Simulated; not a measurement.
# Cs3F6Zr, r2SCAN: a self-consistent calculation at fixed positions

Program: an electronic-structure code (development build), plane waves with its own PAW datasets. The cell is disordered. It was generated, and needn't be a real material.

## Input

Lengths are in Å, energies in eV and positions fractional. Keys for the starting density, mixing and convergence are left out.

```yaml
crystal:
  lattice:
    - [5.84287, 0.344643, 1.016653]
    - [0.108782, 5.537401, -0.36566]
    - [-0.037619, 0.569591, 6.908064]
  atoms:
    - { symbol: Cs, position: [0.853713, 0.861042, 0.87491] }
    - { symbol: Cs, position: [0.303063, 0.64632, 0.19893] }
    - { symbol: Cs, position: [0.303011, 0.332645, 0.70219] }
    - { symbol: F, position: [0.524379, 0.223893, 0.017718] }
    - { symbol: F, position: [0.569255, 0.78484, 0.60644] }
    - { symbol: F, position: [0.860023, 0.493757, 0.604783] }
    - { symbol: F, position: [0.326858, 0.82696, 0.766589] }
    - { symbol: F, position: [0.054239, 0.034369, 0.511929] }
    - { symbol: F, position: [0.732675, 0.465557, 0.266642] }
    - { symbol: Zr, position: [0.727841, 0.051155, 0.357146] }
kpoints:
  mp_grid: { grid: [3, 3, 3], shift: [0.5, 0.0, 0.5] }
magnetization:
  spin_polarized: false
scf:
  occupations: { method: fermi_dirac }
  lower_state_search: "off"
hamiltonian:
  pseudopotentials: { kind: paw }
  xc: r2scan
basis:
  ecutwfc: 500
```

## Result

- Free energy: -26114.0509 eV per cell, -2611.4051 eV per atom (its zero depends on the PAW datasets)
- Energy extrapolated to zero smearing: -26113.9653 eV per cell
- Valence electrons: 81
- k-points at the start of the run: 14
- Spin: not polarised

Electrons near each atom are the smooth valence density's integral over a sphere (radii in Å: Cs 1.40, F 0.96, Zr 1.40). The spheres may overlap, only waves up to 11 Å⁻¹ are summed, and the values aren't ionic charges.

| Atom | Electrons |
|---|---|
| Cs 1 | 6.71 |
| Cs 2 | 6.69 |
| Cs 3 | 6.72 |
| F 4 | 6.68 |
| F 5 | 6.67 |
| F 6 | 6.66 |
| F 7 | 6.73 |
| F 8 | 6.67 |
| F 9 | 6.66 |
| Zr 10 | 9.55 |

Long-wave Fourier components of the smooth valence density, as its integral over the cell times exp(-iG·r), in electrons:

| h k l | d, Å | Re | Im |
|---|---|---|---|
| 0 0 1 | 6.831 | -11.8 | 5.67 |
| 1 0 0 | 5.842 | -7.43 | 9.67 |
| 0 1 0 | 5.538 | 4.54 | 4.06 |
| 1 0 1 | 4.865 | 2.63 | -5.32 |
| 0 1 1 | 4.313 | -10.5 | 1.46 |
| 0 1 -1 | 4.291 | 5.17 | -5.24 |
| 1 1 0 | 4.154 | 5.05 | -0.56 |
| 1 0 -1 | 4.109 | -19.2 | -6.90 |
| 1 -1 0 | 3.897 | -2.29 | -0.42 |
| 1 1 1 | 3.763 | 8.38 | 4.03 |
| 1 -1 1 | 3.556 | -3.52 | -3.58 |
| 0 0 2 | 3.415 | -4.46 | -5.33 |
| 1 1 -1 | 3.369 | -5.49 | 24.2 |
| 1 -1 -1 | 3.236 | -2.69 | -11.2 |

This state isn't known to be the ground state.
